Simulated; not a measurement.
# Sr2F2Zn2P2, PBE: a self-consistent calculation at fixed positions

Program: an electronic-structure code (development build), plane waves with its own PAW datasets. The cell is strained, with displaced atoms. It was generated, and needn't be a real material.

## Input

Lengths are in Å, energies in eV and positions fractional. Keys for the starting density, mixing and convergence are left out.

```yaml
crystal:
  lattice:
    - [4.042654, 0.022731, 0.009755]
    - [0.022731, 4.009856, 0.002693]
    - [0.021805, 0.006019, 8.900683]
  atoms:
    - { symbol: Sr, position: [0.259621, 0.270463, 0.335699] }
    - { symbol: Sr, position: [0.729925, 0.732768, 0.65887] }
    - { symbol: F, position: [0.245861, 0.754144, 0.486233] }
    - { symbol: F, position: [0.715172, 0.285639, 0.500448] }
    - { symbol: Zn, position: [0.222082, 0.710355, 0.993628] }
    - { symbol: Zn, position: [0.771329, 0.238087, 0.015735] }
    - { symbol: P, position: [0.756857, 0.711515, 0.143891] }
    - { symbol: P, position: [0.238219, 0.265593, 0.862403] }
kpoints:
  mp_grid: { grid: [5, 5, 2], shift: [0.0, 0.0, 0.0] }
magnetization:
  spin_polarized: false
scf:
  occupations: { method: fermi_dirac }
  lower_state_search: "off"
hamiltonian:
  pseudopotentials: { kind: paw }
  xc: pbe
basis:
  ecutwfc: 420
```

## Result

- Free energy: -16863.1932 eV per cell, -2107.8992 eV per atom (its zero depends on the PAW datasets)
- Energy extrapolated to zero smearing: -16863.1919 eV per cell
- Valence electrons: 68
- k-points at the start of the run: 26
- Spin: not polarised

Electrons near each atom are the smooth valence density's integral over a sphere (radii in Å: Sr 1.40, F 0.96, Zn 1.40, P 1.39). The spheres may overlap, only waves up to 11 Å⁻¹ are summed, and the values aren't ionic charges.

| Atom | Electrons |
|---|---|
| Sr 1 | 8.06 |
| Sr 2 | 8.06 |
| F 3 | 6.74 |
| F 4 | 6.74 |
| Zn 5 | 11.72 |
| Zn 6 | 11.67 |
| P 7 | 4.81 |
| P 8 | 4.83 |

Long-wave Fourier components of the smooth valence density, as its integral over the cell times exp(-iG·r), in electrons:

| h k l | d, Å | Re | Im |
|---|---|---|---|
| 0 0 1 | 8.901 | 5.44 | -1.52 |
| 0 0 2 | 4.450 | 25.0 | -0.21 |
| 1 0 0 | 4.042 | 0.98 | -0.13 |
| 0 1 0 | 4.010 | -5.37 | -0.18 |
| 1 0 1 | 3.687 | 0.02 | -0.40 |
| 1 0 -1 | 3.674 | 9.56 | 0.25 |
| 0 1 1 | 3.658 | -6.50 | -0.39 |
| 0 1 -1 | 3.654 | 5.95 | -0.89 |
| 1 0 2 | 2.999 | 17.0 | 0.30 |
| 1 0 -2 | 2.985 | -13.3 | -0.24 |
| 0 1 2 | 2.981 | 6.48 | 0.02 |
| 0 1 -2 | 2.977 | -10.3 | 0.19 |
| 0 0 3 | 2.967 | 11.5 | -2.16 |
| 1 1 0 | 2.863 | 14.6 | 2.39 |

This state isn't known to be the ground state.
